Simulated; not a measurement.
# Cs4Si2P4, PBE: a self-consistent calculation at fixed positions

Program: an electronic-structure code (development build), plane waves with its own PAW datasets. The cell is strained, with displaced atoms. It was generated, and needn't be a real material.

## Input

Lengths are in Å, energies in eV and positions fractional. Keys for the starting density, mixing and convergence are left out.

```yaml
crystal:
  lattice:
    - [-0.082678, -0.140723, 6.422058]
    - [7.212868, -3.862966, 3.201513]
    - [7.343115, 3.953024, -3.390021]
  atoms:
    - { symbol: Cs, position: [0.305509, 0.034773, 0.669611] }
    - { symbol: Cs, position: [0.692232, 0.988115, 0.307107] }
    - { symbol: Cs, position: [0.21004, 0.689481, 0.00841] }
    - { symbol: Cs, position: [0.809634, 0.327612, 0.966817] }
    - { symbol: Si, position: [0.272331, 0.479002, 0.510637] }
    - { symbol: Si, position: [0.750928, 0.512609, 0.509031] }
    - { symbol: P, position: [0.324235, 0.746113, 0.415204] }
    - { symbol: P, position: [0.647955, 0.294264, 0.563775] }
    - { symbol: P, position: [0.088148, 0.470223, 0.724814] }
    - { symbol: P, position: [0.857871, 0.571544, 0.269747] }
kpoints:
  mp_grid: { grid: [4, 3, 3], shift: [0.0, 0.5, 0.0] }
magnetization:
  spin_polarized: false
scf:
  occupations: { method: methfessel_paxton, width: 0.0677 }
  lower_state_search: "off"
hamiltonian:
  pseudopotentials: { kind: paw }
  xc: pbe
basis:
  ecutwfc: 420
```

## Result

- Free energy: -26981.0467 eV per cell, -2698.1047 eV per atom (its zero depends on the PAW datasets)
- Energy extrapolated to zero smearing: -26981.0467 eV per cell
- Valence electrons: 64
- k-points at the start of the run: 19
- Spin: not polarised

Electrons near each atom are the smooth valence density's integral over a sphere (radii in Å: Cs 1.40, Si 1.40, P 1.39). The spheres may overlap, only waves up to 11 Å⁻¹ are summed, and the values aren't ionic charges.

| Atom | Electrons |
|---|---|
| Cs 1 | 6.69 |
| Cs 2 | 6.69 |
| Cs 3 | 6.69 |
| Cs 4 | 6.70 |
| Si 5 | 3.61 |
| Si 6 | 3.86 |
| P 7 | 4.50 |
| P 8 | 4.79 |
| P 9 | 4.63 |
| P 10 | 4.50 |

Long-wave Fourier components of the smooth valence density, as its integral over the cell times exp(-iG·r), in electrons:

| h k l | d, Å | Re | Im |
|---|---|---|---|
| 0 1 1 | 7.276 | 6.97 | -1.14 |
| 0 0 1 | 6.817 | -7.05 | 0.47 |
| 0 1 0 | 6.753 | -7.56 | 0.42 |
| 1 0 -1 | 5.926 | -2.45 | -0.95 |
| 1 1 0 | 5.816 | 3.00 | -1.26 |
| 1 1 -1 | 5.030 | -0.23 | 0.10 |
| 1 0 0 | 4.818 | 0.82 | 0.36 |
| 1 0 -2 | 4.192 | 4.42 | -2.64 |
| 0 1 2 | 4.121 | -12.9 | -0.84 |
| 1 2 0 | 4.085 | -6.24 | 1.49 |
| 0 2 1 | 4.078 | -11.8 | 0.54 |
| 1 -1 -1 | 4.039 | -9.83 | 2.69 |
| 1 1 1 | 3.996 | 9.45 | -0.48 |
| 1 -1 -2 | 3.917 | 1.38 | 1.30 |

This state isn't known to be the ground state.
